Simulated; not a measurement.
# Cu2Ga2S4, PBE with spin-orbit coupling: a self-consistent calculation at fixed positions

Program: an electronic-structure code (development build), plane waves with its own PAW datasets. The cell is a known structure type with other elements put in, at an estimated volume. It was generated, and needn't be a real material.

## Input

Lengths are in Å, energies in eV and positions fractional. Keys for the starting density, mixing and convergence are left out.

```yaml
crystal:
  lattice:
    - [0.0, 5.37550691, 0.0]
    - [5.37550691, 0.0, 0.0]
    - [2.68775346, 2.68775346, -5.41802247]
  atoms:
    - { symbol: Cu, position: [0.0, 0.0, 0.0], spin: 1, spin_axis: [0.4061, 0.4061, -0.81863] }
    - { symbol: Cu, position: [0.75, 0.25, 0.5], spin: 1, spin_axis: [0.4061, 0.4061, -0.81863] }
    - { symbol: Ga, position: [0.5, 0.5, 0.0] }
    - { symbol: Ga, position: [0.25, 0.75, 0.5] }
    - { symbol: S, position: [0.375, 0.35446, 0.75] }
    - { symbol: S, position: [0.64554, 0.125, 0.25] }
    - { symbol: S, position: [0.875, 0.89554, 0.75] }
    - { symbol: S, position: [0.10446, 0.625, 0.25] }
kpoints:
  mp_grid: { grid: [4, 4, 4], shift: [0.0, 0.0, 0.5] }
magnetization:
  noncollinear: true
  spin_orbit: true
scf:
  occupations: { method: fermi_dirac }
hamiltonian:
  pseudopotentials: { kind: paw_fr }
  xc: pbe
basis:
  ecutwfc: 420
```

## Result

- Free energy: -24430.0241 eV per cell, -3053.7530 eV per atom (its zero depends on the PAW datasets)
- Energy extrapolated to zero smearing: -24430.0232 eV per cell
- Valence electrons: 88
- k-points at the start of the run: 32
- Spin: spinor wavefunctions, with every site's spin moment under 0.01 μB

Electrons near each atom are the smooth valence density's integral over a sphere (radii in Å: Cu 1.40, Ga 1.40, S 1.32). The spheres may overlap, only waves up to 11 Å⁻¹ are summed, and the values aren't ionic charges.

| Atom | Electrons |
|---|---|
| Cu 1 | 18.90 |
| Cu 2 | 18.90 |
| Ga 3 | 12.05 |
| Ga 4 | 12.05 |
| S 5 | 5.43 |
| S 6 | 5.43 |
| S 7 | 5.43 |
| S 8 | 5.43 |

Long-wave Fourier components of the smooth valence density, as its integral over the cell times exp(-iG·r), in electrons:

| h k l | d, Å | Re | Im |
|---|---|---|---|
| 0 1 1 | 4.816 | 6.83 | 6.83 |
| 1 0 1 | 4.816 | 6.83 | -6.83 |
| 0 1 0 | 4.816 | 6.83 | -6.83 |
| 1 0 0 | 4.816 | 6.83 | 6.83 |
| 1 1 2 | 3.112 | 48.0 | -11.1 |
| 1 -1 1 | 3.112 | 48.0 | 11.1 |
| 1 -1 -1 | 3.112 | 48.0 | -11.1 |
| 1 1 0 | 3.112 | 48.0 | 11.1 |
| 0 1 2 | 2.998 | 5.14 | -5.14 |
| 1 0 2 | 2.998 | 5.14 | 5.14 |
| 0 1 -1 | 2.998 | 5.14 | 5.14 |
| 1 0 -1 | 2.998 | 5.14 | -5.14 |
| 0 0 2 | 2.709 | 36.2 | 0.00 |
| 0 2 1 | 2.688 | 36.3 | 0.00 |

This state isn't known to be the ground state.
